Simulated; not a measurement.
# ZnSe, a composed functional: a self-consistent calculation at fixed positions

Program: an electronic-structure code (development build), plane waves with its own PAW datasets. The cell is a known structure type with other elements put in, at an estimated volume. It was generated, and needn't be a real material.

## Input

Lengths are in Å, energies in eV and positions fractional. Keys for the starting density, mixing and convergence are left out.

```yaml
crystal:
  lattice:
    - [0.0, 2.733066, 2.733066]
    - [2.733066, 0.0, 2.733066]
    - [2.733066, 2.733066, 0.0]
  atoms:
    - { symbol: Zn, position: [0.0, 0.0, 0.0] }
    - { symbol: Se, position: [0.5, 0.5, 0.5] }
kpoints:
  mp_grid: { grid: [6, 6, 6], shift: [0.0, 0.0, 0.0] }
magnetization:
  spin_polarized: false
scf:
  occupations: { method: cold, width: 0.0402 }
  lower_state_search: "off"
hamiltonian:
  pseudopotentials: { kind: paw }
  xc: { exchange: { pbe: 0.55, rpw86: 0.45 }, correlation: vwn5 }
basis:
  ecutwfc: 420
```

## Result

- Free energy: -8889.4623 eV per cell, -4444.7312 eV per atom (its zero depends on the PAW datasets)
- Energy extrapolated to zero smearing: -8889.4622 eV per cell
- Valence electrons: 28
- k-points at the start of the run: 16
- Spin: not polarised

Electrons near each atom are the smooth valence density's integral over a sphere (radii in Å: Zn 1.40, Se 1.40). The spheres may overlap, only waves up to 11 Å⁻¹ are summed, and the values aren't ionic charges.

| Atom | Electrons |
|---|---|
| Zn 1 | 11.02 |
| Se 2 | 15.08 |

Long-wave Fourier components of the smooth valence density, as its integral over the cell times exp(-iG·r), in electrons:

| h k l | d, Å | Re | Im |
|---|---|---|---|
| 0 0 1 | 3.156 | -2.68 | 0.00 |
| 0 1 0 | 3.156 | -2.68 | 0.00 |
| 1 0 0 | 3.156 | -2.68 | 0.00 |
| 1 1 1 | 3.156 | -2.68 | 0.00 |
| 0 1 1 | 2.733 | 18.2 | 0.00 |
| 1 0 1 | 2.733 | 18.2 | 0.00 |
| 1 1 0 | 2.733 | 18.2 | 0.00 |
| 1 2 1 | 1.933 | 13.8 | 0.00 |
| 2 1 1 | 1.933 | 13.8 | 0.00 |
| 0 1 -1 | 1.933 | 13.8 | 0.00 |
| 1 0 -1 | 1.933 | 13.8 | 0.00 |
| 1 1 2 | 1.933 | 13.8 | 0.00 |
| 1 -1 0 | 1.933 | 13.8 | 0.00 |
| 0 1 2 | 1.648 | -0.86 | 0.00 |

This state isn't known to be the ground state.
